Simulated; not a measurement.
# Pt2Al4, a composed functional: a self-consistent calculation at fixed positions

Program: an electronic-structure code (development build), plane waves with its own PAW datasets. The cell is strained, with displaced atoms. It was generated, and needn't be a real material.

## Input

Lengths are in Å, energies in eV and positions fractional. Keys for the starting density, mixing and convergence are left out.

```yaml
crystal:
  lattice:
    - [-2.93963, 5.920805, 2.957925]
    - [2.943792, 0.019612, 2.922863]
    - [2.961186, 2.970071, 0.002219]
  atoms:
    - { symbol: Pt, position: [0.989996, 0.997149, 0.04037] }
    - { symbol: Pt, position: [0.511679, 0.487589, 0.030555] }
    - { symbol: Al, position: [0.104087, 0.325192, 0.260945] }
    - { symbol: Al, position: [0.620124, 0.878786, 0.252443] }
    - { symbol: Al, position: [0.376209, 0.158073, 0.691968] }
    - { symbol: Al, position: [0.839484, 0.612371, 0.740633] }
kpoints:
  mp_grid: { grid: [2, 3, 3], shift: [0, 0, 0] }
magnetization:
  spin_polarized: false
scf:
  occupations: { method: fermi_dirac }
hamiltonian:
  pseudopotentials: { kind: paw }
  xc: { exchange: pbe, correlation: pbe, exx: { coeff: 0.278 } }
basis:
  ecutwfc: 420
```

## Result

The hybrid ran on the mesh above. Its free energy and density were then corrected to a 3×5×5 mesh, by adding the change that a PBE run showed between the two meshes.

- Free energy: -27201.6202 eV per cell, -4533.6034 eV per atom (its zero depends on the PAW datasets)
- Valence electrons: 48
- k-points at the start of the run: 10
- Spin: not polarised

Electrons near each atom are the smooth valence density's integral over a sphere (radii in Å: Pt 1.40, Al 1.40). The spheres may overlap, only waves up to 11 Å⁻¹ are summed, and the values aren't ionic charges.

| Atom | Electrons |
|---|---|
| Pt 1 | 17.41 |
| Pt 2 | 17.53 |
| Al 3 | 2.34 |
| Al 4 | 2.48 |
| Al 5 | 2.37 |
| Al 6 | 2.60 |

Long-wave Fourier components of the smooth valence density, as its integral over the cell times exp(-iG·r), in electrons:

| h k l | d, Å | Re | Im |
|---|---|---|---|
| 1 0 0 | 6.819 | -0.25 | 2.72 |
| 1 0 1 | 3.567 | 0.29 | 0.99 |
| 0 1 1 | 3.562 | -0.45 | -1.78 |
| 0 1 0 | 3.526 | 0.09 | -1.10 |
| 1 1 1 | 3.412 | 24.0 | -4.48 |
| 2 0 0 | 3.409 | 23.9 | -0.38 |
| 0 0 1 | 3.409 | 23.2 | -5.52 |
| 1 -1 0 | 3.382 | 24.3 | -1.30 |
| 2 0 1 | 2.960 | 19.1 | -5.58 |
| 1 -1 -1 | 2.951 | 19.2 | 3.70 |
| 1 1 0 | 2.930 | 19.7 | 0.67 |
| 2 1 1 | 2.712 | 0.17 | 1.65 |
| 1 0 -1 | 2.706 | -0.33 | 2.04 |
| 2 -1 0 | 2.698 | 0.24 | 3.35 |

This state isn't known to be the ground state.
